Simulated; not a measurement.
# Se2Si2Zr2, B3LYP: a self-consistent calculation at fixed positions

Program: an electronic-structure code (development build), plane waves with its own PAW datasets. The cell is a known structure type with other elements put in, at an estimated volume. It was generated, and needn't be a real material.

## Input

Lengths are in Å, energies in eV and positions fractional. Keys for the starting density, mixing and convergence are left out.

```yaml
crystal:
  lattice:
    - [3.630633, 0.0, 0.0]
    - [0.0, 3.630633, 0.0]
    - [0.0, 0.0, 8.251903]
  atoms:
    - { symbol: Se, position: [0.0, 0.5, 0.622] }
    - { symbol: Se, position: [0.5, 0.0, 0.378] }
    - { symbol: Si, position: [0.0, 0.0, 0.0] }
    - { symbol: Si, position: [0.5, 0.5, 0.0] }
    - { symbol: Zr, position: [0.0, 0.5, 0.2725] }
    - { symbol: Zr, position: [0.5, 0.0, 0.7275] }
kpoints:
  mp_grid: { grid: [3, 3, 1], shift: [0, 0, 0] }
magnetization:
  spin_polarized: false
scf:
  occupations: { method: fermi_dirac, width: 0.0766 }
hamiltonian:
  pseudopotentials: { kind: paw }
  xc: b3lyp
basis:
  ecutwfc: 420
```

## Result

The hybrid ran on the mesh above. Its free energy and density were then corrected to a 5×5×2 mesh, by adding the change that a BLYP run showed between the two meshes.

- Free energy: -20634.5317 eV per cell, -3439.0886 eV per atom (its zero depends on the PAW datasets)
- Valence electrons: 64
- k-points at the start of the run: 3
- Spin: not polarised

Electrons near each atom are the smooth valence density's integral over a sphere (radii in Å: Se 1.40, Si 1.40, Zr 1.40). The spheres may overlap, only waves up to 11 Å⁻¹ are summed, and the values aren't ionic charges.

| Atom | Electrons |
|---|---|
| Se 1 | 15.35 |
| Se 2 | 15.35 |
| Si 3 | 3.48 |
| Si 4 | 3.48 |
| Zr 5 | 10.07 |
| Zr 6 | 10.07 |

Long-wave Fourier components of the smooth valence density, as its integral over the cell times exp(-iG·r), in electrons:

| h k l | d, Å | Re | Im |
|---|---|---|---|
| 0 0 1 | 8.252 | -17.9 | 0.00 |
| 0 0 2 | 4.126 | -10.2 | 0.00 |
| 0 1 1 | 3.323 | 0.00 | -3.09 |
| 0 1 -1 | 3.323 | 0.00 | 3.09 |
| 1 0 1 | 3.323 | 0.00 | 3.09 |
| 1 0 -1 | 3.323 | 0.00 | -3.09 |
| 0 0 3 | 2.751 | 19.5 | 0.00 |
| 0 1 2 | 2.726 | 0.00 | 17.7 |
| 0 1 -2 | 2.726 | 0.00 | -17.7 |
| 1 0 2 | 2.726 | 0.00 | -17.7 |
| 1 0 -2 | 2.726 | 0.00 | 17.7 |
| 1 1 0 | 2.567 | -27.9 | 0.00 |
| 1 -1 0 | 2.567 | -27.9 | 0.00 |
| 1 1 1 | 2.451 | 15.9 | 0.00 |

This state isn't known to be the ground state.
